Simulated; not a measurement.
# K2Au2S2, a composed functional: a self-consistent calculation at fixed positions

Program: an electronic-structure code (development build), plane waves with its own PAW datasets. The cell is strained, with displaced atoms. It was generated, and needn't be a real material.

## Input

Lengths are in Å, energies in eV and positions fractional. Keys for the starting density, mixing and convergence are left out.

```yaml
crystal:
  lattice:
    - [3.216952, 4.075763, -0.051126]
    - [2.788384, -3.731598, 0.137255]
    - [-0.089081, 0.156464, -6.55567]
  atoms:
    - { symbol: K, position: [0.362961, 0.630927, 0.748304] }
    - { symbol: K, position: [0.625106, 0.370244, 0.245948] }
    - { symbol: Au, position: [0.006554, 0.998894, 0.002942] }
    - { symbol: Au, position: [0.986747, 0.9969, 0.50467] }
    - { symbol: S, position: [0.80576, 0.215159, 0.753105] }
    - { symbol: S, position: [0.224083, 0.801776, 0.245476] }
kpoints:
  mp_grid: { grid: [4, 4, 3], shift: [0.0, 0.5, 0.5] }
magnetization:
  spin_polarized: false
scf:
  occupations: { method: gaussian, width: 0.018 }
  lower_state_search: "off"
hamiltonian:
  pseudopotentials: { kind: paw }
  xc: { exchange: r2scan, correlation: pbesol }
basis:
  ecutwfc: 500
```

## Result

- Free energy: -31268.6410 eV per cell, -5211.4402 eV per atom (its zero depends on the PAW datasets)
- Energy extrapolated to zero smearing: -31268.6410 eV per cell
- Valence electrons: 68
- k-points at the start of the run: 24
- Spin: not polarised

Electrons near each atom are the smooth valence density's integral over a sphere (radii in Å: K 1.40, Au 1.40, S 1.32). The spheres may overlap, only waves up to 11 Å⁻¹ are summed, and the values aren't ionic charges.

| Atom | Electrons |
|---|---|
| K 1 | 7.86 |
| K 2 | 7.87 |
| Au 3 | 17.95 |
| Au 4 | 18.06 |
| S 5 | 5.61 |
| S 6 | 5.50 |

Long-wave Fourier components of the smooth valence density, as the integral over the cell of the density times exp(-iG·r), in electrons:

| h k l | d, Å | Re | Im |
|---|---|---|---|
| 0 0 1 | 6.548 | 0.38 | 0.18 |
| 1 0 0 | 5.017 | 24.5 | 0.08 |
| 0 1 0 | 4.496 | 23.5 | 0.31 |
| 1 0 1 | 3.993 | 1.65 | -0.47 |
| 1 0 -1 | 3.971 | -1.62 | -2.85 |
| 1 -1 0 | 3.881 | 20.6 | 0.46 |
| 0 1 -1 | 3.802 | 1.80 | -0.12 |
| 0 1 1 | 3.618 | -1.93 | -0.47 |
| 1 -1 1 | 3.415 | -14.5 | -1.86 |
| 0 0 2 | 3.274 | 8.06 | -1.65 |
| 1 -1 -1 | 3.267 | 13.7 | -1.44 |
| 1 1 0 | 2.988 | 38.1 | 0.40 |
| 1 1 -1 | 2.752 | 0.41 | -1.61 |
| 1 0 2 | 2.749 | 26.8 | -0.01 |

This state isn't known to be the ground state.
